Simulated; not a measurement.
# Bi2Au2K4, PBE with spin-orbit coupling: a self-consistent calculation at fixed positions

Program: an electronic-structure code (development build), plane waves with its own PAW datasets. The cell is a known structure type with other elements put in, at an estimated volume. It was generated, and needn't be a real material.

## Input

Lengths are in Å, energies in eV and positions fractional. Keys for the starting density, mixing and convergence are left out.

```yaml
crystal:
  lattice:
    - [5.323576, 4.22458, 0.0]
    - [5.323576, -4.22458, 0.0]
    - [0.0, 0.0, -6.382241]
  atoms:
    - { symbol: Bi, position: [0.2302, 0.7698, 0.75] }
    - { symbol: Bi, position: [0.7698, 0.2302, 0.25] }
    - { symbol: Au, position: [0.496, 0.496, 0.0] }
    - { symbol: Au, position: [0.504, 0.504, 0.5] }
    - { symbol: K, position: [0.678, 0.976, 0.737] }
    - { symbol: K, position: [0.322, 0.024, 0.237] }
    - { symbol: K, position: [0.976, 0.678, 0.263] }
    - { symbol: K, position: [0.024, 0.322, 0.763] }
kpoints:
  mp_grid: { grid: [3, 3, 3], shift: [0.5, 0.5, 0.5] }
magnetization:
  noncollinear: true
  spin_orbit: true
scf:
  occupations: { method: cold, width: 0.083 }
hamiltonian:
  pseudopotentials: { kind: paw_fr }
  xc: pbe
basis:
  ecutwfc: 420
```

## Result

- Free energy: -57404.9547 eV per cell, -7175.6193 eV per atom (its zero depends on the PAW datasets)
- Energy extrapolated to zero smearing: -57404.9547 eV per cell
- Valence electrons: 104
- k-points at the start of the run: 8
- Spin: spinor wavefunctions, with every site's spin moment under 0.01 μB

Electrons near each atom are the smooth valence density's integral over a sphere (radii in Å: Bi 1.40, Au 1.40, K 1.40). The spheres may overlap, only waves up to 11 Å⁻¹ are summed, and the values aren't ionic charges.

| Atom | Electrons |
|---|---|
| Bi 1 | 12.98 |
| Bi 2 | 12.98 |
| Au 3 | 17.76 |
| Au 4 | 17.76 |
| K 5 | 7.83 |
| K 6 | 7.83 |
| K 7 | 7.83 |
| K 8 | 7.83 |

Long-wave Fourier components of the smooth valence density, as the integral over the cell of the density times exp(-iG·r), in electrons:

| h k l | d, Å | Re | Im |
|---|---|---|---|
| 0 1 0 | 6.618 | -22.6 | 0.00 |
| 1 0 0 | 6.618 | -22.6 | 0.00 |
| 1 1 0 | 5.324 | 40.4 | 0.00 |
| 0 1 1 | 4.594 | -12.4 | -1.92 |
| 0 1 -1 | 4.594 | 12.4 | -1.92 |
| 1 0 1 | 4.594 | 12.4 | -1.92 |
| 1 0 -1 | 4.594 | -12.4 | -1.92 |
| 1 -1 0 | 4.225 | 1.09 | 0.00 |
| 1 1 1 | 4.088 | 0.00 | -0.24 |
| 1 1 -1 | 4.088 | 0.00 | -0.24 |
| 1 -1 1 | 3.523 | -17.0 | 0.00 |
| 1 -1 -1 | 3.523 | 17.0 | 0.00 |
| 0 2 0 | 3.309 | 12.1 | 0.00 |
| 2 0 0 | 3.309 | 12.1 | 0.00 |

This state isn't known to be the ground state.
